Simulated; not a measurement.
# UP, r2SCAN: a self-consistent calculation at fixed positions

Program: an electronic-structure code (development build), plane waves with its own PAW datasets. The cell is a known structure type with other elements put in, at an estimated volume. It was generated, and needn't be a real material.

## Input

Lengths are in Å, energies in eV and positions fractional. Keys for the starting density, mixing and convergence are left out.

```yaml
crystal:
  lattice:
    - [0.0, 2.807737, 2.807737]
    - [2.807737, 0.0, 2.807737]
    - [2.807737, 2.807737, 0.0]
  atoms:
    - { symbol: U, position: [0.0, 0.0, 0.0] }
    - { symbol: P, position: [0.5, 0.5, 0.5] }
kpoints:
  mp_grid: { grid: [6, 6, 6], shift: [0.0, 0.0, 0.0] }
magnetization:
  spin_polarized: false
scf:
  occupations: { method: fermi_dirac, width: 0.0508 }
  lower_state_search: standard
hamiltonian:
  pseudopotentials: { kind: paw }
  xc: r2scan
basis:
  ecutwfc: 500
```

## Result

- Free energy: -14860.1067 eV per cell, -7430.0533 eV per atom (its zero depends on the PAW datasets)
- Energy extrapolated to zero smearing: -14860.0698 eV per cell
- Valence electrons: 19
- k-points at the start of the run: 16
- Spin: not polarised

Electrons near each atom are the smooth valence density's integral over a sphere (radii in Å: U 1.40, P 1.39). The spheres may overlap, only waves up to 11 Å⁻¹ are summed, and the values aren't ionic charges.

| Atom | Electrons |
|---|---|
| U 1 | 10.82 |
| P 2 | 4.86 |

Long-wave Fourier components of the smooth valence density, as the integral over the cell of the density times exp(-iG·r), in electrons:

| h k l | d, Å | Re | Im |
|---|---|---|---|
| 0 0 1 | 3.242 | 3.94 | 0.00 |
| 0 1 0 | 3.242 | 3.94 | 0.00 |
| 1 0 0 | 3.242 | 3.94 | 0.00 |
| 1 1 1 | 3.242 | 3.94 | 0.00 |
| 0 1 1 | 2.808 | 6.28 | 0.00 |
| 1 0 1 | 2.808 | 6.28 | 0.00 |
| 1 1 0 | 2.808 | 6.28 | 0.00 |
| 0 1 -1 | 1.985 | 2.23 | 0.00 |
| 1 0 -1 | 1.985 | 2.23 | 0.00 |
| 1 1 2 | 1.985 | 2.23 | 0.00 |
| 1 -1 0 | 1.985 | 2.23 | 0.00 |
| 1 2 1 | 1.985 | 2.23 | 0.00 |
| 2 1 1 | 1.985 | 2.23 | 0.00 |
| 0 1 2 | 1.693 | 1.01 | 0.00 |

This state isn't known to be the ground state.
